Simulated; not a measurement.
# Mn8Al4Ca2, a composed functional: a self-consistent calculation at fixed positions

Program: an electronic-structure code (development build), plane waves with its own PAW datasets. The cell is a known structure type with other elements put in, at an estimated volume. It was generated, and needn't be a real material.

## Input

Lengths are in Å, energies in eV and positions fractional. Keys for the starting density, mixing and convergence are left out.

```yaml
crystal:
  lattice:
    - [6.024486, 0.0, 0.0]
    - [0.0, 4.079974, 0.0]
    - [-1.507032, 0.0, 7.501081]
  atoms:
    - { symbol: Mn, position: [0.6377, 0.25, 0.0746] }
    - { symbol: Mn, position: [0.3623, 0.75, 0.9254] }
    - { symbol: Mn, position: [0.1361, 0.25, 0.0713] }
    - { symbol: Mn, position: [0.8639, 0.75, 0.9287] }
    - { symbol: Al, position: [0.3434, 0.25, 0.8882] }
    - { symbol: Al, position: [0.6566, 0.75, 0.1118] }
    - { symbol: Ca, position: [0.7309, 0.25, 0.4273] }
    - { symbol: Ca, position: [0.2691, 0.75, 0.5727] }
    - { symbol: Mn, position: [0.5472, 0.25, 0.6968] }
    - { symbol: Mn, position: [0.4528, 0.75, 0.3032] }
    - { symbol: Mn, position: [0.0612, 0.25, 0.6934] }
    - { symbol: Mn, position: [0.9388, 0.75, 0.3066] }
    - { symbol: Al, position: [0.8454, 0.25, 0.871] }
    - { symbol: Al, position: [0.1546, 0.75, 0.129] }
kpoints:
  mp_grid: { grid: [3, 5, 3], shift: [0.0, 0.0, 0.5] }
magnetization:
  spin_polarized: false
scf:
  occupations: { method: fermi_dirac }
  lower_state_search: "off"
hamiltonian:
  pseudopotentials: { kind: paw }
  xc: { exchange: { pbe: 0.38, rpbe: 0.62 }, correlation: pbe }
basis:
  ecutwfc: 420
```

## Result

- Free energy: -36980.6661 eV per cell, -2641.4762 eV per atom (its zero depends on the PAW datasets)
- Energy extrapolated to zero smearing: -36980.2904 eV per cell
- Valence electrons: 152
- k-points at the start of the run: 15
- Spin: not polarised

Electrons near each atom are the smooth valence density's integral over a sphere (radii in Å: Mn 1.40, Al 1.40, Ca 1.40). The spheres may overlap, only waves up to 11 Å⁻¹ are summed, and the values aren't ionic charges.

| Atom | Electrons |
|---|---|
| Mn 1 | 15.46 |
| Mn 2 | 15.46 |
| Mn 3 | 15.37 |
| Mn 4 | 15.37 |
| Al 5 | 4.78 |
| Al 6 | 4.78 |
| Ca 7 | 9.00 |
| Ca 8 | 9.00 |
| Mn 9 | 14.89 |
| Mn 10 | 14.89 |
| Mn 11 | 14.91 |
| Mn 12 | 14.91 |
| Al 13 | 4.45 |
| Al 14 | 4.45 |

Long-wave Fourier components of the smooth valence density, as its integral over the cell times exp(-iG·r), in electrons:

| h k l | d, Å | Re | Im |
|---|---|---|---|
| 0 0 1 | 7.501 | 22.4 | 0.00 |
| 1 0 0 | 5.907 | -2.55 | 0.00 |
| 1 0 -1 | 5.161 | -7.50 | 0.00 |
| 1 0 1 | 4.251 | 9.97 | 0.00 |
| 0 0 2 | 3.751 | 0.76 | 0.00 |
| 0 1 1 | 3.584 | 20.2 | 0.00 |
| 0 1 -1 | 3.584 | -20.2 | 0.00 |
| 1 0 -2 | 3.493 | 11.3 | 0.00 |
| 1 1 0 | 3.357 | 10.5 | 0.00 |
| 1 -1 0 | 3.357 | -10.5 | 0.00 |
| 1 1 -1 | 3.201 | -10.1 | 0.00 |
| 1 -1 -1 | 3.201 | 10.1 | 0.00 |
| 2 0 -1 | 2.953 | -10.7 | 0.00 |
| 2 0 0 | 2.953 | 14.0 | 0.00 |

This state isn't known to be the ground state.
